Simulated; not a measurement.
# Co3YB2, PBEsol: a self-consistent calculation at fixed positions

Program: an electronic-structure code (development build), plane waves with its own PAW datasets. The cell is a known structure type with other elements put in, at an estimated volume. It was generated, and needn't be a real material.

## Input

Lengths are in Å, energies in eV and positions fractional. Keys for the starting density, mixing and convergence are left out.

```yaml
crystal:
  lattice:
    - [5.081347, 0.0, 0.0]
    - [-2.540673, 4.400575, 0.0]
    - [0.0, 0.0, 2.978206]
  atoms:
    - { symbol: Co, position: [0.5, 0.0, 0.5] }
    - { symbol: Co, position: [0.5, 0.5, 0.5] }
    - { symbol: Co, position: [0.0, 0.5, 0.5] }
    - { symbol: "Y", position: [0.0, 0.0, 0.0] }
    - { symbol: B, position: [0.3333, 0.6667, 0.0] }
    - { symbol: B, position: [0.6666, 0.3333, 0.0] }
kpoints:
  mp_grid: { grid: [4, 4, 6], shift: [0.0, 0.0, 0.0] }
magnetization:
  spin_polarized: false
scf:
  occupations: { method: fermi_dirac }
  lower_state_search: "off"
hamiltonian:
  pseudopotentials: { kind: paw }
  xc: pbesol
basis:
  ecutwfc: 420
```

## Result

- Free energy: -19382.6743 eV per cell, -3230.4457 eV per atom (its zero depends on the PAW datasets)
- Energy extrapolated to zero smearing: -19382.6184 eV per cell
- Valence electrons: 68
- k-points at the start of the run: 28
- Spin: not polarised

Electrons near each atom are the smooth valence density's integral over a sphere (radii in Å: Co 1.39, Y 1.40, B 1.15). The spheres may overlap, only waves up to 11 Å⁻¹ are summed, and the values aren't ionic charges.

| Atom | Electrons |
|---|---|
| Co 1 | 17.33 |
| Co 2 | 17.33 |
| Co 3 | 17.33 |
| Y 4 | 9.00 |
| B 5 | 2.95 |
| B 6 | 2.95 |

Long-wave Fourier components of the smooth valence density, as its integral over the cell times exp(-iG·r), in electrons:

| h k l | d, Å | Re | Im |
|---|---|---|---|
| 1 0 0 | 4.401 | -9.22 | 0.00 |
| 1 -1 0 | 4.401 | -9.22 | 0.00 |
| 0 1 0 | 4.401 | -9.22 | 0.00 |
| 0 0 1 | 2.978 | -29.8 | 0.00 |
| 2 -1 0 | 2.541 | -5.35 | 0.00 |
| 1 1 0 | 2.541 | -5.35 | 0.00 |
| 1 -2 0 | 2.541 | -5.35 | 0.00 |
| 1 0 1 | 2.466 | 14.4 | 0.00 |
| 1 0 -1 | 2.466 | 14.4 | 0.00 |
| 1 -1 1 | 2.466 | 14.4 | 0.00 |
| 1 -1 -1 | 2.466 | 14.4 | 0.00 |
| 0 1 1 | 2.466 | 14.4 | 0.00 |
| 0 1 -1 | 2.466 | 14.4 | 0.00 |
| 2 0 0 | 2.200 | 33.5 | 0.00 |

This state isn't known to be the ground state.
